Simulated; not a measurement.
# Be6Rh2, a composed functional: a self-consistent calculation at fixed positions

Program: an electronic-structure code (development build), plane waves with its own PAW datasets. The cell is a known structure type with other elements put in, at an estimated volume. It was generated, and needn't be a real material.

## Input

Lengths are in Å, energies in eV and positions fractional. Keys for the starting density, mixing and convergence are left out.

```yaml
crystal:
  lattice:
    - [4.723215, 0.0, 0.0]
    - [-2.361608, 4.090425, 0.0]
    - [0.0, 0.0, 15.198465]
  atoms:
    - { symbol: Be, position: [0.0, 0.0, 0.25] }
    - { symbol: Be, position: [0.0, 0.0, 0.75] }
    - { symbol: Be, position: [0.3333, 0.6667, 0.148] }
    - { symbol: Be, position: [0.6667, 0.3333, 0.352] }
    - { symbol: Be, position: [0.6667, 0.3333, 0.852] }
    - { symbol: Be, position: [0.3333, 0.6667, 0.648] }
    - { symbol: Rh, position: [0.0, 0.0, 0.0] }
    - { symbol: Rh, position: [0.0, 0.0, 0.5] }
kpoints:
  mp_grid: { grid: [5, 5, 2], shift: [0.0, 0.0, 0.0] }
magnetization:
  spin_polarized: false
scf:
  occupations: { method: fermi_dirac, width: 0.1091 }
  lower_state_search: "off"
hamiltonian:
  pseudopotentials: { kind: paw }
  xc: { exchange: b88, correlation: pbe }
basis:
  ecutwfc: 420
```

## Result

- Free energy: -13375.3124 eV per cell, -1671.9140 eV per atom (its zero depends on the PAW datasets)
- Energy extrapolated to zero smearing: -13375.0442 eV per cell
- Valence electrons: 46
- k-points at the start of the run: 18
- Spin: not polarised

Electrons near each atom are the smooth valence density's integral over a sphere (radii in Å: Be 1.31, Rh 1.40). The spheres may overlap, only waves up to 11 Å⁻¹ are summed, and the values aren't ionic charges.

| Atom | Electrons |
|---|---|
| Be 1 | 1.00 |
| Be 2 | 1.00 |
| Be 3 | 0.95 |
| Be 4 | 0.95 |
| Be 5 | 0.95 |
| Be 6 | 0.95 |
| Rh 7 | 15.61 |
| Rh 8 | 15.61 |

Long-wave Fourier components of the smooth valence density, as its integral over the cell times exp(-iG·r), in electrons:

| h k l | d, Å | Re | Im |
|---|---|---|---|
| 0 0 2 | 7.599 | 26.6 | 0.00 |
| 1 -1 0 | 4.090 | 26.2 | 0.00 |
| 0 1 0 | 4.090 | 26.2 | 0.00 |
| 1 0 0 | 4.090 | 26.2 | 0.00 |
| 0 0 4 | 3.800 | 24.2 | 0.00 |
| 1 -1 2 | 3.602 | 25.3 | 0.00 |
| 1 -1 -2 | 3.602 | 21.6 | 0.00 |
| 0 1 2 | 3.602 | 25.3 | 0.00 |
| 0 1 -2 | 3.602 | 21.6 | 0.00 |
| 1 0 2 | 3.602 | 21.6 | 0.00 |
| 1 0 -2 | 3.602 | 25.3 | 0.00 |
| 1 -1 4 | 2.784 | 20.4 | 0.00 |
| 1 -1 -4 | 2.784 | 21.4 | 0.00 |
| 0 1 4 | 2.784 | 20.4 | 0.00 |

This state isn't known to be the ground state.
